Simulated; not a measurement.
# PbTiO3, PBE: a self-consistent calculation at fixed positions

Program: an electronic-structure code (development build), plane waves with its own PAW datasets. The cell is disordered. It was generated, and needn't be a real material.

## Input

Lengths are in Å, energies in eV and positions fractional. Keys for the starting density, mixing and convergence are left out.

```yaml
crystal:
  lattice:
    - [3.75227, -0.144186, 0.578485]
    - [0.524786, 4.794514, 0.044145]
    - [0.343691, 0.035293, 3.825461]
  atoms:
    - { symbol: Pb, position: [0.475984, 0.913937, 0.311654] }
    - { symbol: Ti, position: [0.325367, 0.468385, 0.861977] }
    - { symbol: O, position: [0.905307, 0.586963, 0.480137] }
    - { symbol: O, position: [0.889412, 0.241728, 0.315837] }
    - { symbol: O, position: [0.805496, 0.085064, 0.756917] }
kpoints:
  mp_grid: { grid: [5, 4, 5], shift: [0.0, 0.5, 0.0] }
magnetization:
  spin_polarized: false
scf:
  occupations: { method: fermi_dirac }
  lower_state_search: "off"
hamiltonian:
  pseudopotentials: { kind: paw }
  xc: pbe
basis:
  ecutwfc: 420
```

## Result

- Free energy: -16101.0099 eV per cell, -3220.2020 eV per atom (its zero depends on the PAW datasets)
- Energy extrapolated to zero smearing: -16100.9246 eV per cell
- Valence electrons: 44
- k-points at the start of the run: 50
- Spin: not polarised

Electrons near each atom are the smooth valence density's integral over a sphere (radii in Å: Pb 1.40, Ti 1.40, O 0.95). The spheres may overlap, only waves up to 11 Å⁻¹ are summed, and the values aren't ionic charges.

| Atom | Electrons |
|---|---|
| Pb 1 | 12.05 |
| Ti 2 | 10.46 |
| O 3 | 5.49 |
| O 4 | 5.47 |
| O 5 | 5.47 |

Long-wave Fourier components of the smooth valence density, as the integral over the cell of the density times exp(-iG·r), in electrons:

| h k l | d, Å | Re | Im |
|---|---|---|---|
| 0 1 0 | 4.811 | 0.15 | -1.63 |
| 0 0 1 | 3.729 | -4.61 | -2.10 |
| 1 0 0 | 3.680 | -3.16 | 1.71 |
| 1 1 0 | 3.022 | -1.77 | 1.50 |
| 1 0 1 | 3.001 | -1.70 | -4.75 |
| 0 1 1 | 2.963 | 0.03 | -10.2 |
| 0 1 -1 | 2.931 | -6.15 | 4.02 |
| 1 -1 0 | 2.834 | -7.28 | 11.8 |
| 1 1 1 | 2.622 | -7.73 | 13.9 |
| 1 -1 1 | 2.477 | 4.03 | 14.3 |
| 0 2 0 | 2.405 | 7.89 | 0.43 |
| 1 0 -1 | 2.354 | -5.75 | -7.19 |
| 1 1 -1 | 2.144 | 15.8 | 0.18 |
| 1 -1 -1 | 2.086 | 8.27 | -3.72 |

This state isn't known to be the ground state.
